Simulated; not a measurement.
# K2O, PBEsol: a self-consistent calculation at fixed positions

Program: an electronic-structure code (development build), plane waves with its own PAW datasets. The cell matches entry 9009055 of the Crystallography Open Database, at 1.037 times its volume per atom.

## Input

Lengths are in Å, energies in eV and positions fractional. Keys for the starting density, mixing and convergence are left out.

```yaml
crystal:
  lattice:
    - [0.0, 3.25723633, 3.25723633]
    - [3.25723633, 0.0, 3.25723633]
    - [3.25723633, 3.25723633, 0.0]
  atoms:
    - { symbol: K, position: [0.25, 0.25, 0.25] }
    - { symbol: K, position: [0.75, 0.75, 0.75] }
    - { symbol: O, position: [0.0, 0.0, 0.0] }
kpoints:
  mp_grid: { grid: [5, 5, 5], shift: [0.0, 0.0, 0.0] }
magnetization:
  spin_polarized: false
scf:
  occupations: { method: fermi_dirac, width: 0.0125 }
  lower_state_search: "off"
hamiltonian:
  pseudopotentials: { kind: paw }
  xc: pbesol
basis:
  ecutwfc: 420
```

## Result

- Free energy: -3593.4926 eV per cell, -1197.8309 eV per atom (its zero depends on the PAW datasets)
- Energy extrapolated to zero smearing: -3593.4926 eV per cell
- Valence electrons: 24
- k-points at the start of the run: 10
- Spin: not polarised

Electrons near each atom are the smooth valence density's integral over a sphere (radii in Å: K 1.40, O 0.95). The spheres may overlap, only waves up to 11 Å⁻¹ are summed, and the values aren't ionic charges.

| Atom | Electrons |
|---|---|
| K 1 | 7.89 |
| K 2 | 7.89 |
| O 3 | 5.48 |

Long-wave Fourier components of the smooth valence density, as its integral over the cell times exp(-iG·r), in electrons:

| h k l | d, Å | Re | Im |
|---|---|---|---|
| 0 0 1 | 3.761 | 5.36 | 0.00 |
| 0 1 0 | 3.761 | 5.36 | 0.00 |
| 1 0 0 | 3.761 | 5.36 | 0.00 |
| 1 1 1 | 3.761 | 5.36 | 0.00 |
| 0 1 1 | 3.257 | -6.02 | 0.00 |
| 1 0 1 | 3.257 | -6.02 | 0.00 |
| 1 1 0 | 3.257 | -6.02 | 0.00 |
| 1 2 1 | 2.303 | 10.9 | 0.00 |
| 2 1 1 | 2.303 | 10.9 | 0.00 |
| 0 1 -1 | 2.303 | 10.9 | 0.00 |
| 1 0 -1 | 2.303 | 10.9 | 0.00 |
| 1 1 2 | 2.303 | 10.9 | 0.00 |
| 1 -1 0 | 2.303 | 10.9 | 0.00 |
| 0 1 2 | 1.964 | 2.80 | 0.00 |

This state isn't known to be the ground state.
